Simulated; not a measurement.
# In3Tm, PBE: a self-consistent calculation at fixed positions

Program: an electronic-structure code (development build), plane waves with its own PAW datasets. The cell is strained, with displaced atoms. It was generated, and needn't be a real material.

## Input

Lengths are in Å, energies in eV and positions fractional. Keys for the starting density, mixing and convergence are left out.

```yaml
crystal:
  lattice:
    - [4.49232, -0.030234, -0.076555]
    - [-0.030234, 4.597415, 0.08987]
    - [-0.076555, 0.08987, 4.586964]
  atoms:
    - { symbol: In, position: [0.000672, 0.504885, 0.502242] }
    - { symbol: In, position: [0.50715, 0.99648, 0.489095] }
    - { symbol: In, position: [0.509497, 0.49003, 0.022898] }
    - { symbol: Tm, position: [0.011078, 0.993767, 0.006068] }
kpoints:
  mp_grid: { grid: [4, 4, 4], shift: [0.5, 0.5, 0.0] }
magnetization:
  spin_polarized: false
scf:
  occupations: { method: fermi_dirac }
  lower_state_search: "off"
hamiltonian:
  pseudopotentials: { kind: paw }
  xc: pbe
basis:
  ecutwfc: 420
```

## Result

- Free energy: -29706.3552 eV per cell, -7426.5888 eV per atom (its zero depends on the PAW datasets)
- Energy extrapolated to zero smearing: -29706.1765 eV per cell
- Valence electrons: 62
- k-points at the start of the run: 32
- Spin: not polarised

Electrons near each atom are the smooth valence density's integral over a sphere (radii in Å: In 1.40, Tm 1.40). The spheres may overlap, only waves up to 11 Å⁻¹ are summed, and the values aren't ionic charges.

| Atom | Electrons |
|---|---|
| In 1 | 11.52 |
| In 2 | 11.52 |
| In 3 | 11.54 |
| Tm 4 | 20.94 |

Long-wave Fourier components of the smooth valence density, as its integral over the cell times exp(-iG·r), in electrons:

| h k l | d, Å | Re | Im |
|---|---|---|---|
| 0 1 0 | 4.595 | 9.06 | 0.65 |
| 0 0 1 | 4.582 | 8.98 | -2.71 |
| 1 0 0 | 4.490 | 8.99 | -0.33 |
| 0 1 1 | 3.309 | 8.46 | -0.44 |
| 1 0 -1 | 3.262 | 8.34 | -2.19 |
| 1 -1 0 | 3.231 | 8.20 | -2.44 |
| 1 1 0 | 3.192 | 8.29 | -0.01 |
| 0 1 -1 | 3.183 | 8.42 | -0.13 |
| 1 0 1 | 3.155 | 8.34 | 0.18 |
| 1 -1 -1 | 2.707 | 35.2 | -1.54 |
| 1 1 1 | 2.623 | 34.2 | -1.94 |
| 1 1 -1 | 2.615 | 34.1 | 0.34 |
| 1 -1 1 | 2.579 | 33.4 | -3.71 |
| 0 2 0 | 2.297 | 30.1 | 1.64 |

This state isn't known to be the ground state.
